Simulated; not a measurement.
# Si4Rh4Lu2, PBE: a self-consistent calculation at fixed positions

Program: an electronic-structure code (development build), plane waves with its own PAW datasets. The cell is a known structure type with other elements put in, at an estimated volume. It was generated, and needn't be a real material.

## Input

Lengths are in Å, energies in eV and positions fractional. Keys for the starting density, mixing and convergence are left out.

```yaml
crystal:
  lattice:
    - [0.0, 3.985679, 0.0]
    - [7.971358, 0.0, 0.0]
    - [1.99284, 1.99284, -4.845586]
  atoms:
    - { symbol: Si, position: [0.375, 0.1875, 0.25] }
    - { symbol: Si, position: [0.375, 0.6875, 0.25] }
    - { symbol: Si, position: [0.625, 0.3125, 0.75] }
    - { symbol: Si, position: [0.625, 0.8125, 0.75] }
    - { symbol: Rh, position: [0.75, 0.125, 0.5] }
    - { symbol: Rh, position: [0.75, 0.625, 0.5] }
    - { symbol: Rh, position: [0.25, 0.375, 0.5] }
    - { symbol: Rh, position: [0.25, 0.875, 0.5] }
    - { symbol: Lu, position: [0.0, 0.0, 0.0] }
    - { symbol: Lu, position: [0.0, 0.5, 0.0] }
kpoints:
  mp_grid: { grid: [5, 3, 4], shift: [0.0, 0.0, 0.0] }
magnetization:
  spin_polarized: true
  magnetic_field: -13.61
scf:
  occupations: { method: fermi_dirac, width: 0.1437 }
hamiltonian:
  pseudopotentials: { kind: paw }
  xc: pbe
basis:
  ecutwfc: 420
```

## Result

- Free energy: -57630.1756 eV per cell, -5763.0176 eV per atom (its zero depends on the PAW datasets)
- Energy extrapolated to zero smearing: -57630.0279 eV per cell
- Valence electrons: 134
- k-points at the start of the run: 31
- Spin: collinear, with every site's spin moment under 0.01 μB

Electrons near each atom are the smooth valence density's integral over a sphere (radii in Å: Si 1.40, Rh 1.40, Lu 1.40). The spheres may overlap, only waves up to 11 Å⁻¹ are summed, and the values aren't ionic charges.

| Atom | Electrons |
|---|---|
| Si 1 | 4.13 |
| Si 2 | 4.13 |
| Si 3 | 4.13 |
| Si 4 | 4.13 |
| Rh 5 | 16.77 |
| Rh 6 | 16.77 |
| Rh 7 | 16.77 |
| Rh 8 | 16.77 |
| Lu 9 | 22.87 |
| Lu 10 | 22.87 |

Long-wave Fourier components of the smooth valence density, as its integral over the cell times exp(-iG·r), in electrons:

| h k l | d, Å | Re | Im |
|---|---|---|---|
| 0 0 1 | 4.846 | -14.1 | 0.00 |
| 0 2 1 | 3.686 | 33.2 | 0.00 |
| 1 0 0 | 3.686 | 33.2 | 0.00 |
| 1 0 1 | 3.686 | 33.2 | 0.00 |
| 0 2 0 | 3.686 | 33.2 | 0.00 |
| 1 2 1 | 2.818 | -4.05 | 0.00 |
| 1 -2 0 | 2.818 | -4.06 | 0.00 |
| 0 2 2 | 2.510 | 32.1 | 0.00 |
| 1 0 2 | 2.510 | 32.1 | 0.00 |
| 1 0 -1 | 2.510 | 32.1 | 0.00 |
| 0 2 -1 | 2.510 | 32.1 | 0.00 |
| 1 2 2 | 2.436 | 64.5 | 0.00 |
| 1 -2 -1 | 2.436 | 64.5 | 0.00 |
| 1 -2 1 | 2.436 | 64.5 | 0.00 |

This state isn't known to be the ground state.
